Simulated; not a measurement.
# SrVO3, r2SCAN +U: a self-consistent calculation at fixed positions

Program: an electronic-structure code (development build), plane waves with its own PAW datasets. The cell is strained, with displaced atoms. It was generated, and needn't be a real material.

## Input

Lengths are in Å, energies in eV and positions fractional. Keys for the starting density, mixing and convergence are left out.

```yaml
crystal:
  lattice:
    - [3.733338, 0.000536, 0.004508]
    - [0.000536, 3.745543, 0.018089]
    - [0.004508, 0.018089, 3.733321]
  atoms:
    - { symbol: Sr, position: [0.506532, 0.502297, 0.523212] }
    - { symbol: V, position: [0.001311, 0.001852, 0.005421], spin: 2.0 }
    - { symbol: O, position: [0.491781, 0.011263, 0.001063] }
    - { symbol: O, position: [0.983471, 0.504382, 0.008451] }
    - { symbol: O, position: [0.987953, 0.996766, 0.501403] }
kpoints:
  mp_grid: { grid: [5, 5, 5], shift: [0.0, 0.0, 0.0] }
magnetization:
  spin_polarized: true
scf:
  occupations: { method: fermi_dirac, width: 0.0233 }
hamiltonian:
  pseudopotentials: { kind: paw }
  xc: r2scan
  hubbard:
    projectors: all-electron-ortho-atomic
    sites: [{ species: V, l: d, u_eff: 4.16 }]
basis:
  ecutwfc: 500
```

## Result

- Free energy: -8181.1727 eV per cell, -1636.2345 eV per atom (its zero depends on the PAW datasets)
- Energy extrapolated to zero smearing: -8181.1727 eV per cell
- Valence electrons: 41
- k-points at the start of the run: 63
- Spin: collinear
- Total spin moment of the cell: about 1.0 μB

Electrons near each atom are the smooth valence density's integral over a sphere (radii in Å: Sr 1.40, V 1.40, O 0.95). The spheres may overlap, only waves up to 11 Å⁻¹ are summed, and the values aren't ionic charges. The spin moments are the program's own, from other spheres that don't overlap.

| Atom | Electrons | Spin moment, μB |
|---|---|---|
| Sr 1 | 8.17 | 0.00 |
| V 2 | 13.99 | 0.79 |
| O 3 | 5.88 | -0.02 |
| O 4 | 5.87 | -0.01 |
| O 5 | 5.88 | -0.01 |

Eigenvalues of the Hubbard occupation matrices (spin up; spin down):

- V 2 3d: 0.21 0.22 0.33 0.34 0.98; 0.13 0.17 0.17 0.30 0.30

Long-wave Fourier components of the smooth valence density, as its integral over the cell times exp(-iG·r), in electrons:

| h k l | d, Å | Re | Im |
|---|---|---|---|
| 0 1 0 | 3.745 | 8.49 | -0.14 |
| 1 0 0 | 3.733 | 8.50 | 0.81 |
| 0 0 1 | 3.733 | 8.56 | 0.28 |
| 0 1 1 | 2.657 | 7.18 | -1.01 |
| 1 1 0 | 2.644 | 7.19 | -0.21 |
| 1 -1 0 | 2.644 | 7.15 | -0.92 |
| 1 0 1 | 2.643 | 7.01 | -1.31 |
| 1 0 -1 | 2.637 | 7.14 | 0.66 |
| 0 1 -1 | 2.631 | 7.01 | 0.19 |
| 1 1 1 | 2.167 | -6.81 | -0.08 |
| 1 -1 -1 | 2.163 | -6.74 | -1.39 |
| 1 -1 1 | 2.152 | -6.81 | -0.55 |
| 1 1 -1 | 2.149 | -6.70 | -0.92 |
| 0 2 0 | 1.873 | 15.4 | -0.61 |

This state isn't known to be the ground state.
